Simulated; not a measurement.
# K2PtS2, r2SCAN: a self-consistent calculation at fixed positions

Program: an electronic-structure code (development build), plane waves with its own PAW datasets. The cell is a known structure type with other elements put in, at an estimated volume, with no exact symmetry. It was generated, and needn't be a real material.

## Input

Lengths are in Å, energies in eV and positions fractional. Keys for the starting density, mixing and convergence are left out.

```yaml
crystal:
  lattice:
    - [-0.04968526, 0.00352229, 3.65519038]
    - [4.71395531, -3.5355884, 1.75928067]
    - [4.74971625, 3.51715954, -1.88896187]
  atoms:
    - { symbol: K, position: [0.537791, 0.667652, 0.71969] }
    - { symbol: K, position: [0.549305, 0.340585, 0.312714] }
    - { symbol: Pt, position: [0.047758, 0.984739, 0.005826] }
    - { symbol: S, position: [0.697251, 0.819992, 0.238362] }
    - { symbol: S, position: [0.364501, 0.209414, 0.805791] }
kpoints:
  mp_grid: { grid: [6, 3, 3], shift: [0.5, 0.5, 0.5] }
magnetization:
  spin_polarized: false
scf:
  occupations: { method: methfessel_paxton, width: 0.0795 }
  lower_state_search: "off"
hamiltonian:
  pseudopotentials: { kind: paw }
  xc: r2scan
basis:
  ecutwfc: 500
```

## Result

- Free energy: -17438.4292 eV per cell, -3487.6858 eV per atom (its zero depends on the PAW datasets)
- Energy extrapolated to zero smearing: -17438.4292 eV per cell
- Valence electrons: 48
- k-points at the start of the run: 27
- Spin: not polarised

Electrons near each atom are the smooth valence density's integral over a sphere (radii in Å: K 1.40, Pt 1.40, S 1.32). The spheres may overlap, only waves up to 11 Å⁻¹ are summed, and the values aren't ionic charges.

| Atom | Electrons |
|---|---|
| K 1 | 7.85 |
| K 2 | 7.85 |
| Pt 3 | 17.29 |
| S 4 | 5.58 |
| S 5 | 5.49 |

Long-wave Fourier components of the smooth valence density, as the integral over the cell of the density times exp(-iG·r), in electrons:

| h k l | d, Å | Re | Im |
|---|---|---|---|
| 0 1 0 | 5.667 | 11.1 | 1.38 |
| 0 0 1 | 5.646 | 13.2 | -0.41 |
| 0 1 1 | 4.731 | 13.9 | 0.06 |
| 0 1 -1 | 3.528 | 17.6 | 2.22 |
| 1 0 -1 | 3.440 | 8.27 | -3.37 |
| 1 1 0 | 3.378 | 11.5 | -2.40 |
| 1 0 0 | 3.247 | -2.12 | 0.03 |
| 1 1 -1 | 3.242 | 1.31 | 0.11 |
| 0 2 1 | 2.883 | 21.5 | -0.55 |
| 0 1 2 | 2.875 | 19.1 | -1.93 |
| 0 2 0 | 2.833 | 2.02 | 2.83 |
| 0 0 2 | 2.823 | -1.69 | 2.03 |
| 1 -1 -1 | 2.710 | 12.9 | -4.51 |
| 1 0 -2 | 2.703 | 17.9 | -2.74 |

This state isn't known to be the ground state.
